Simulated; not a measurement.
# S4Tl3Nd, PBE: a self-consistent calculation at fixed positions

Program: an electronic-structure code (development build), plane waves with its own PAW datasets. The cell is a known structure type with other elements put in, at an estimated volume. It was generated, and needn't be a real material.

## Input

Lengths are in Å, energies in eV and positions fractional. Keys for the starting density, mixing and convergence are left out.

```yaml
crystal:
  lattice:
    - [-3.89940752, 3.89940752, 3.89940752]
    - [3.89940752, -3.89940752, 3.89940752]
    - [3.89940752, 3.89940752, -3.89940752]
  atoms:
    - { symbol: S, position: [0.36, 0.36, 0.36] }
    - { symbol: S, position: [0.64, 0.0, 0.0] }
    - { symbol: S, position: [0.0, 0.0, 0.64] }
    - { symbol: S, position: [0.0, 0.64, 0.0] }
    - { symbol: Tl, position: [0.0, 0.5, 0.5] }
    - { symbol: Tl, position: [0.5, 0.0, 0.5] }
    - { symbol: Tl, position: [0.5, 0.5, 0.0] }
    - { symbol: Nd, position: [0.0, 0.0, 0.0], spin: 3.0 }
kpoints:
  mp_grid: { grid: [3, 3, 3], shift: [0.5, 0.5, 0.5] }
magnetization:
  spin_polarized: true
scf:
  occupations: { method: fermi_dirac }
hamiltonian:
  pseudopotentials: { kind: paw }
  xc: pbe
basis:
  ecutwfc: 420
```

## Result

- Free energy: -45275.0945 eV per cell, -5659.3868 eV per atom (its zero depends on the PAW datasets)
- Energy extrapolated to zero smearing: -45274.9515 eV per cell
- Valence electrons: 77
- k-points at the start of the run: 14 (the crystal's symmetry wasn't imposed)
- Spin: collinear
- Total spin moment of the cell: about 1.9 μB

Electrons near each atom are the smooth valence density's integral over a sphere (radii in Å: S 1.32, Tl 1.40, Nd 1.40). The spheres may overlap, only waves up to 11 Å⁻¹ are summed, and the values aren't ionic charges. The spin moments are the program's own, from other spheres that don't overlap.

| Atom | Electrons | Spin moment, μB |
|---|---|---|
| S 1 | 5.26 | -0.11 |
| S 2 | 5.26 | -0.11 |
| S 3 | 5.26 | -0.11 |
| S 4 | 5.26 | -0.11 |
| Tl 5 | 11.12 | -0.01 |
| Tl 6 | 11.12 | -0.01 |
| Tl 7 | 11.12 | -0.01 |
| Nd 8 | 11.96 | 2.43 |

Long-wave Fourier components of the smooth valence density, as its integral over the cell times exp(-iG·r), in electrons:

| h k l | d, Å | Re | Im |
|---|---|---|---|
| 0 0 1 | 5.515 | 3.82 | 0.00 |
| 0 1 0 | 5.515 | 3.83 | 0.00 |
| 0 1 -1 | 5.515 | 3.82 | 0.00 |
| 1 0 0 | 5.515 | 3.82 | 0.00 |
| 1 0 -1 | 5.515 | 3.83 | 0.00 |
| 1 -1 0 | 5.515 | 3.82 | 0.00 |
| 1 1 -1 | 3.899 | 25.0 | 0.00 |
| 1 -1 1 | 3.899 | 25.0 | 0.00 |
| 1 -1 -1 | 3.899 | 25.0 | 0.00 |
| 1 0 -2 | 3.184 | -1.70 | 7.39 |
| 1 -2 0 | 3.184 | -1.70 | 7.39 |
| 2 -1 -1 | 3.184 | -1.70 | -7.39 |
| 0 1 1 | 3.184 | -1.70 | 7.39 |
| 0 1 -2 | 3.184 | -1.70 | 7.40 |

This state isn't known to be the ground state. An open f shell has many self-consistent states, and a run often ends in a higher one.
